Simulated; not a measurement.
# CaI, PBE: a self-consistent calculation at fixed positions

Program: an electronic-structure code (development build), plane waves with its own PAW datasets. The system is an isolated atom, molecule or cluster in a periodic box.

## Input

Lengths are in Å, energies in eV and positions fractional. Keys for the starting density, mixing and convergence are left out.

```yaml
crystal:
  lattice:
    - [7.815482, 0.0, 0.0]
    - [0.0, 10.28603, 0.0]
    - [0.0, 0.0, 8.077133]
  atoms:
    - { symbol: Ca, position: [0.434832, 0.072386, 0.749692] }
    - { symbol: I, position: [0.168261, 0.337722, 0.515738] }
kpoints:
  mp_grid: { grid: [1, 1, 1], shift: [0.0, 0.0, 0.0] }
magnetization:
  spin_polarized: false
scf:
  occupations: { method: fermi_dirac }
  lower_state_search: "off"
hamiltonian:
  pseudopotentials: { kind: paw }
  xc: pbe
basis:
  ecutwfc: 420
```

## Result

- Free energy: -9328.6835 eV per cell, -4664.3417 eV per atom (its zero depends on the PAW datasets)
- Energy extrapolated to zero smearing: -9328.6114 eV per cell
- Valence electrons: 27
- k-points at the start of the run: 1
- Spin: not polarised

Electrons near each atom are the smooth valence density's integral over a sphere (radii in Å: Ca 1.40, I 1.40). The spheres may overlap, only waves up to 11 Å⁻¹ are summed, and the values aren't ionic charges.

| Atom | Electrons |
|---|---|
| Ca 1 | 8.16 |
| I 2 | 15.02 |

Long-wave Fourier components of the smooth valence density, as its integral over the cell times exp(-iG·r), in electrons:

| h k l | d, Å | Re | Im |
|---|---|---|---|
| 0 1 0 | 10.286 | -0.70 | -18.0 |
| 0 0 1 | 8.077 | -15.9 | 10.1 |
| 1 0 0 | 7.816 | 0.08 | -17.2 |
| 0 1 1 | 6.353 | 12.6 | 19.3 |
| 0 1 -1 | 6.353 | 3.03 | 6.51 |
| 1 1 0 | 6.223 | -23.0 | 0.89 |
| 1 -1 0 | 6.223 | 2.25 | 7.11 |
| 1 0 1 | 5.617 | -2.71 | 6.34 |
| 1 0 -1 | 5.617 | -11.4 | 19.0 |
| 0 2 0 | 5.143 | -1.82 | 6.63 |
| 1 1 1 | 4.930 | 13.4 | -9.27 |
| 1 1 -1 | 4.930 | 14.1 | 8.26 |
| 1 -1 1 | 4.930 | -2.46 | -16.1 |
| 1 -1 -1 | 4.930 | -11.1 | -7.89 |

This state isn't known to be the ground state.
